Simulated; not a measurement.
# Sr2Zn4, PBE: a self-consistent calculation at fixed positions

Program: an electronic-structure code (development build), plane waves with its own PAW datasets. The cell is disordered. It was generated, and needn't be a real material.

## Input

Lengths are in Å, energies in eV and positions fractional. Keys for the starting density, mixing and convergence are left out.

```yaml
crystal:
  lattice:
    - [4.845174, -1.24817, 0.171494]
    - [0.368086, 5.213138, -0.093946]
    - [0.137581, -0.531303, 5.771275]
  atoms:
    - { symbol: Sr, position: [0.680551, 0.624785, 0.370594] }
    - { symbol: Sr, position: [0.093653, 0.211027, 0.561705] }
    - { symbol: Zn, position: [0.311116, 0.876594, 0.894678] }
    - { symbol: Zn, position: [0.799938, 0.040285, 0.02838] }
    - { symbol: Zn, position: [0.602319, 0.387112, 0.833726] }
    - { symbol: Zn, position: [0.172557, 0.450122, 0.098653] }
kpoints:
  mp_grid: { grid: [4, 4, 3], shift: [0.5, 0.0, 0.5] }
magnetization:
  spin_polarized: false
scf:
  occupations: { method: fermi_dirac }
  lower_state_search: "off"
hamiltonian:
  pseudopotentials: { kind: paw }
  xc: pbe
basis:
  ecutwfc: 420
```

## Result

- Free energy: -20364.2114 eV per cell, -3394.0352 eV per atom (its zero depends on the PAW datasets)
- Energy extrapolated to zero smearing: -20364.1561 eV per cell
- Valence electrons: 68
- k-points at the start of the run: 24
- Spin: not polarised

Electrons near each atom are the smooth valence density's integral over a sphere (radii in Å: Sr 1.40, Zn 1.40). The spheres may overlap, only waves up to 11 Å⁻¹ are summed, and the values aren't ionic charges.

| Atom | Electrons |
|---|---|
| Sr 1 | 8.11 |
| Sr 2 | 8.13 |
| Zn 3 | 11.10 |
| Zn 4 | 11.22 |
| Zn 5 | 11.23 |
| Zn 6 | 11.29 |

Long-wave Fourier components of the smooth valence density, as its integral over the cell times exp(-iG·r), in electrons:

| h k l | d, Å | Re | Im |
|---|---|---|---|
| 0 0 1 | 5.753 | 20.8 | 5.07 |
| 0 1 0 | 5.117 | -3.71 | -7.26 |
| 1 0 0 | 4.914 | -1.25 | -0.23 |
| 0 1 -1 | 4.018 | 0.60 | -5.36 |
| 1 -1 0 | 3.900 | 2.17 | 7.77 |
| 1 0 1 | 3.856 | -0.60 | -10.9 |
| 0 1 1 | 3.655 | 9.03 | 4.80 |
| 1 0 -1 | 3.627 | -4.86 | 5.56 |
| 1 -1 1 | 3.427 | 0.78 | 2.11 |
| 1 1 0 | 3.271 | 7.17 | -3.49 |
| 1 -1 -1 | 3.060 | -25.4 | 10.8 |
| 0 0 2 | 2.876 | 10.9 | 5.71 |
| 1 1 -1 | 2.868 | 1.14 | 0.19 |
| 1 1 1 | 2.820 | 15.6 | 24.2 |

This state isn't known to be the ground state.
